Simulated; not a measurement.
# HgAg2Cd4, PBE: a self-consistent calculation at fixed positions

Program: an electronic-structure code (development build), plane waves with its own PAW datasets. The cell is a known structure type with other elements put in, at an estimated volume. It was generated, and needn't be a real material.

## Input

Lengths are in Å, energies in eV and positions fractional. Keys for the starting density, mixing and convergence are left out.

```yaml
crystal:
  lattice:
    - [0.0, 5.548733, 0.0]
    - [5.548733, 0.0, 0.0]
    - [2.774366, 2.774366, -5.548294]
  atoms:
    - { symbol: Hg, position: [0.0, 0.0, 0.0] }
    - { symbol: Ag, position: [0.5, 0.5, 0.0] }
    - { symbol: Cd, position: [0.37, 0.39, 0.74] }
    - { symbol: Cd, position: [0.61, 0.11, 0.26] }
    - { symbol: Cd, position: [0.89, 0.87, 0.74] }
    - { symbol: Cd, position: [0.13, 0.63, 0.26] }
    - { symbol: Ag, position: [0.75, 0.25, 0.5] }
kpoints:
  mp_grid: { grid: [4, 4, 3], shift: [0.5, 0.5, 0.5] }
magnetization:
  spin_polarized: false
scf:
  occupations: { method: gaussian, width: 0.0111 }
  lower_state_search: "off"
hamiltonian:
  pseudopotentials: { kind: paw }
  xc: pbe
basis:
  ecutwfc: 420
```

## Result

- Free energy: -62005.6288 eV per cell, -8857.9470 eV per atom (its zero depends on the PAW datasets)
- Energy extrapolated to zero smearing: -62005.6288 eV per cell
- Valence electrons: 138
- k-points at the start of the run: 24
- Spin: not polarised

Electrons near each atom are the smooth valence density's integral over a sphere (radii in Å: Hg 1.40, Ag 1.40, Cd 1.40). The spheres may overlap, only waves up to 11 Å⁻¹ are summed, and the values aren't ionic charges.

| Atom | Electrons |
|---|---|
| Hg 1 | 19.03 |
| Ag 2 | 18.43 |
| Cd 3 | 19.04 |
| Cd 4 | 19.04 |
| Cd 5 | 19.04 |
| Cd 6 | 19.04 |
| Ag 7 | 18.44 |

Long-wave Fourier components of the smooth valence density, as its integral over the cell times exp(-iG·r), in electrons:

| h k l | d, Å | Re | Im |
|---|---|---|---|
| 0 0 1 | 5.548 | 12.8 | -0.01 |
| 0 1 0 | 4.963 | 0.42 | -13.1 |
| 0 1 1 | 4.963 | 0.41 | 13.1 |
| 1 0 0 | 4.963 | 0.41 | 13.1 |
| 1 0 1 | 4.963 | 0.40 | -13.1 |
| 1 1 1 | 3.924 | 14.7 | 0.00 |
| 1 -1 0 | 3.924 | 14.7 | 0.00 |
| 1 1 0 | 3.204 | 39.5 | 55.7 |
| 1 1 2 | 3.204 | 39.5 | -55.7 |
| 1 -1 1 | 3.204 | 39.5 | 55.7 |
| 1 -1 -1 | 3.204 | 39.5 | -55.7 |
| 0 1 -1 | 3.078 | -0.11 | 15.0 |
| 1 0 -1 | 3.078 | -0.11 | -15.0 |
| 0 1 2 | 3.078 | -0.10 | -15.0 |

This state isn't known to be the ground state.
